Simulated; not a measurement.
# Pd5ZnSeCd2Cl4, a composed functional: a self-consistent calculation at fixed positions

Program: an electronic-structure code (development build), plane waves with its own PAW datasets. The cell is a stack of two films. It was generated, and needn't be a real material.

## Input

Lengths are in Å, energies in eV and positions fractional. Keys for the starting density, mixing and convergence are left out.

```yaml
crystal:
  lattice:
    - [3.940778, -0.075547, -0.106707]
    - [-0.12747, 6.608854, -0.039627]
    - [-0.300967, -0.066242, 10.970794]
  atoms:
    - { symbol: Pd, position: [0.387935, 0.907786, 0.290712] }
    - { symbol: Pd, position: [0.836085, 0.931935, 0.088309] }
    - { symbol: Pd, position: [0.370505, 0.47321, 0.28726] }
    - { symbol: Pd, position: [0.899066, 0.47485, 0.088131] }
    - { symbol: Pd, position: [0.380986, 0.156368, 0.082833] }
    - { symbol: Zn, position: [0.824653, 0.175305, 0.277452] }
    - { symbol: Se, position: [0.361911, 0.711207, 0.095267] }
    - { symbol: Cd, position: [0.55882, 0.37415, 0.642539] }
    - { symbol: Cd, position: [0.075804, 0.584924, 0.870761] }
    - { symbol: Cl, position: [0.5572, 0.026513, 0.494313] }
    - { symbol: Cl, position: [0.048301, 0.217687, 0.746954] }
    - { symbol: Cl, position: [0.045221, 0.52112, 0.483316] }
    - { symbol: Cl, position: [0.58936, 0.708311, 0.739269] }
kpoints:
  mp_grid: { grid: [5, 3, 2], shift: [0.0, 0.0, 0.5] }
magnetization:
  spin_polarized: false
scf:
  occupations: { method: gaussian, width: 0.0299 }
  lower_state_search: "off"
hamiltonian:
  pseudopotentials: { kind: paw }
  xc:
    exchange: { pbe: { weight: 1.0, kappa: 0.692, mu: 0.2078 } }
    correlation: pbesol
basis:
  ecutwfc: 420
```

## Result

- Free energy: -64461.4936 eV per cell, -4958.5764 eV per atom (its zero depends on the PAW datasets)
- Energy extrapolated to zero smearing: -64461.4920 eV per cell
- Valence electrons: 186
- k-points at the start of the run: 15
- Spin: not polarised

Electrons near each atom are the smooth valence density's integral over a sphere (radii in Å: Pd 1.40, Zn 1.40, Se 1.40, Cd 1.40, Cl 1.28). The spheres may overlap, only waves up to 11 Å⁻¹ are summed, and the values aren't ionic charges.

| Atom | Electrons |
|---|---|
| Pd 1 | 17.29 |
| Pd 2 | 17.57 |
| Pd 3 | 17.12 |
| Pd 4 | 17.34 |
| Pd 5 | 17.34 |
| Zn 6 | 11.17 |
| Se 7 | 15.39 |
| Cd 8 | 18.68 |
| Cd 9 | 18.70 |
| Cl 10 | 6.18 |
| Cl 11 | 6.22 |
| Cl 12 | 6.16 |
| Cl 13 | 6.24 |

Long-wave Fourier components of the smooth valence density, as its integral over the cell times exp(-iG·r), in electrons:

| h k l | d, Å | Re | Im |
|---|---|---|---|
| 0 0 1 | 10.958 | 34.2 | -39.4 |
| 0 1 0 | 6.605 | -21.8 | -2.81 |
| 0 1 -1 | 5.691 | -2.64 | 41.8 |
| 0 1 1 | 5.623 | 3.63 | -7.48 |
| 0 0 2 | 5.479 | -15.1 | -35.3 |
| 0 1 -2 | 4.245 | 17.9 | 11.1 |
| 0 1 2 | 4.189 | -10.1 | 0.39 |
| 1 0 0 | 3.934 | -15.6 | -9.45 |
| 1 0 -1 | 3.769 | 32.0 | -18.5 |
| 0 0 3 | 3.653 | 11.8 | -17.6 |
| 1 0 1 | 3.640 | 12.5 | 8.95 |
| 1 -1 0 | 3.439 | -25.2 | 5.30 |
| 1 1 0 | 3.324 | -0.39 | 13.6 |
| 1 -1 -1 | 3.321 | -26.0 | -8.49 |

This state isn't known to be the ground state.
